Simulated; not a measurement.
# MnF3Tl, r2SCAN: a self-consistent calculation at fixed positions

Program: an electronic-structure code (development build), plane waves with its own PAW datasets. The cell is a known structure type with other elements put in, at an estimated volume. It was generated, and needn't be a real material.

## Input

Lengths are in Å, energies in eV and positions fractional. Keys for the starting density, mixing and convergence are left out.

```yaml
crystal:
  lattice:
    - [4.37534454, 0.0, 0.0]
    - [0.0, 4.37534454, 0.0]
    - [0.0, 0.0, 4.37534454]
  atoms:
    - { symbol: Mn, position: [0.0, 0.0, 0.0], spin: 5.0 }
    - { symbol: F, position: [0.5, 0.0, 0.0] }
    - { symbol: F, position: [0.0, 0.5, 0.0] }
    - { symbol: F, position: [0.0, 0.0, 0.5] }
    - { symbol: Tl, position: [0.5, 0.5, 0.5] }
kpoints:
  mp_grid: { grid: [4, 4, 4], shift: [0.5, 0.5, 0.5] }
magnetization:
  spin_polarized: true
scf:
  occupations: { method: gaussian, width: 0.0207 }
hamiltonian:
  pseudopotentials: { kind: paw }
  xc: r2scan
basis:
  ecutwfc: 500
```

## Result

- Free energy: -17795.6742 eV per cell, -3559.1348 eV per atom (its zero depends on the PAW datasets)
- Energy extrapolated to zero smearing: -17795.6742 eV per cell
- Valence electrons: 49
- k-points at the start of the run: 4
- Spin: collinear
- Total spin moment of the cell: about 5.0 μB

Electrons near each atom are the smooth valence density's integral over a sphere (radii in Å: Mn 1.40, F 0.96, Tl 1.40). The spheres may overlap, only waves up to 11 Å⁻¹ are summed, and the values aren't ionic charges. The spin moments are the program's own, from other spheres that don't overlap.

| Atom | Electrons | Spin moment, μB |
|---|---|---|
| Mn 1 | 13.84 | 4.33 |
| F 2 | 6.71 | 0.06 |
| F 3 | 6.71 | 0.06 |
| F 4 | 6.71 | 0.06 |
| Tl 5 | 11.09 | 0.00 |

Long-wave Fourier components of the smooth valence density, as its integral over the cell times exp(-iG·r), in electrons:

| h k l | d, Å | Re | Im |
|---|---|---|---|
| 0 0 1 | 4.375 | 9.17 | 0.00 |
| 0 1 0 | 4.375 | 9.17 | 0.00 |
| 1 0 0 | 4.375 | 9.17 | 0.00 |
| 0 1 1 | 3.094 | 12.0 | 0.00 |
| 0 1 -1 | 3.094 | 12.0 | 0.00 |
| 1 0 1 | 3.094 | 12.0 | 0.00 |
| 1 0 -1 | 3.094 | 12.0 | 0.00 |
| 1 1 0 | 3.094 | 12.0 | 0.00 |
| 1 -1 0 | 3.094 | 12.0 | 0.00 |
| 1 1 1 | 2.526 | -11.3 | 0.00 |
| 1 1 -1 | 2.526 | -11.3 | 0.00 |
| 1 -1 1 | 2.526 | -11.3 | 0.00 |
| 1 -1 -1 | 2.526 | -11.3 | 0.00 |
| 0 0 2 | 2.188 | 26.1 | 0.00 |

This state isn't known to be the ground state.
